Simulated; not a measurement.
# Bi2Fe2Au6, a composed functional: a self-consistent calculation at fixed positions

Program: an electronic-structure code (development build), plane waves with its own PAW datasets. The cell is a known structure type with other elements put in, at an estimated volume. It was generated, and needn't be a real material.

## Input

Lengths are in Å, energies in eV and positions fractional. Keys for the starting density, mixing and convergence are left out.

```yaml
crystal:
  lattice:
    - [3.209138, 5.558382, 0.0]
    - [-3.209138, 5.558382, 0.0]
    - [0.0, -3.705588, 5.326049]
  atoms:
    - { symbol: Bi, position: [0.0, 0.0, 0.0] }
    - { symbol: Bi, position: [0.5, 0.5, 0.5] }
    - { symbol: Fe, position: [0.22125, 0.22125, 0.66375] }
    - { symbol: Fe, position: [0.72125, 0.72125, 0.16375] }
    - { symbol: Au, position: [0.40118, 0.52208, 0.85924] }
    - { symbol: Au, position: [0.93598, 0.40118, 0.85924] }
    - { symbol: Au, position: [0.52208, 0.93598, 0.85924] }
    - { symbol: Au, position: [0.43598, 0.02208, 0.35924] }
    - { symbol: Au, position: [0.02208, 0.90118, 0.35924] }
    - { symbol: Au, position: [0.90118, 0.43598, 0.35924] }
kpoints:
  mp_grid: { grid: [4, 4, 4], shift: [0.0, 0.0, 0.0] }
magnetization:
  spin_polarized: false
scf:
  occupations: { method: fermi_dirac }
  lower_state_search: "off"
hamiltonian:
  pseudopotentials: { kind: paw }
  xc: { exchange: r2scan, correlation: pbesol }
basis:
  ecutwfc: 500
```

## Result

- Free energy: -112885.4874 eV per cell, -11288.5487 eV per atom (its zero depends on the PAW datasets)
- Energy extrapolated to zero smearing: -112885.3013 eV per cell
- Valence electrons: 176
- k-points at the start of the run: 13
- Spin: not polarised

Electrons near each atom are the smooth valence density's integral over a sphere (radii in Å: Bi 1.40, Fe 1.40, Au 1.40). The spheres may overlap, only waves up to 11 Å⁻¹ are summed, and the values aren't ionic charges.

| Atom | Electrons |
|---|---|
| Bi 1 | 12.94 |
| Bi 2 | 12.94 |
| Fe 3 | 16.77 |
| Fe 4 | 16.77 |
| Au 5 | 18.15 |
| Au 6 | 18.15 |
| Au 7 | 18.15 |
| Au 8 | 18.15 |
| Au 9 | 18.15 |
| Au 10 | 18.15 |

Long-wave Fourier components of the smooth valence density, as its integral over the cell times exp(-iG·r), in electrons:

| h k l | d, Å | Re | Im |
|---|---|---|---|
| 1 1 0 | 4.563 | -22.0 | -29.5 |
| 0 1 -1 | 4.563 | -22.0 | 29.5 |
| 1 0 -1 | 4.563 | -22.0 | 29.5 |
| 0 1 1 | 3.244 | 22.0 | -2.03 |
| 1 1 -2 | 3.244 | 22.0 | 2.03 |
| 1 0 1 | 3.244 | 22.0 | -2.03 |
| 1 2 -1 | 3.209 | 13.1 | 0.00 |
| 2 1 -1 | 3.209 | 13.1 | 0.00 |
| 1 -1 0 | 3.209 | 13.1 | 0.00 |
| 1 2 0 | 2.749 | -23.8 | 19.4 |
| 1 2 -2 | 2.749 | 23.8 | 19.4 |
| 2 1 0 | 2.749 | 23.8 | -19.4 |
| 2 1 -2 | 2.749 | -23.8 | -19.4 |
| 1 -1 1 | 2.749 | -23.8 | 19.4 |

This state isn't known to be the ground state.
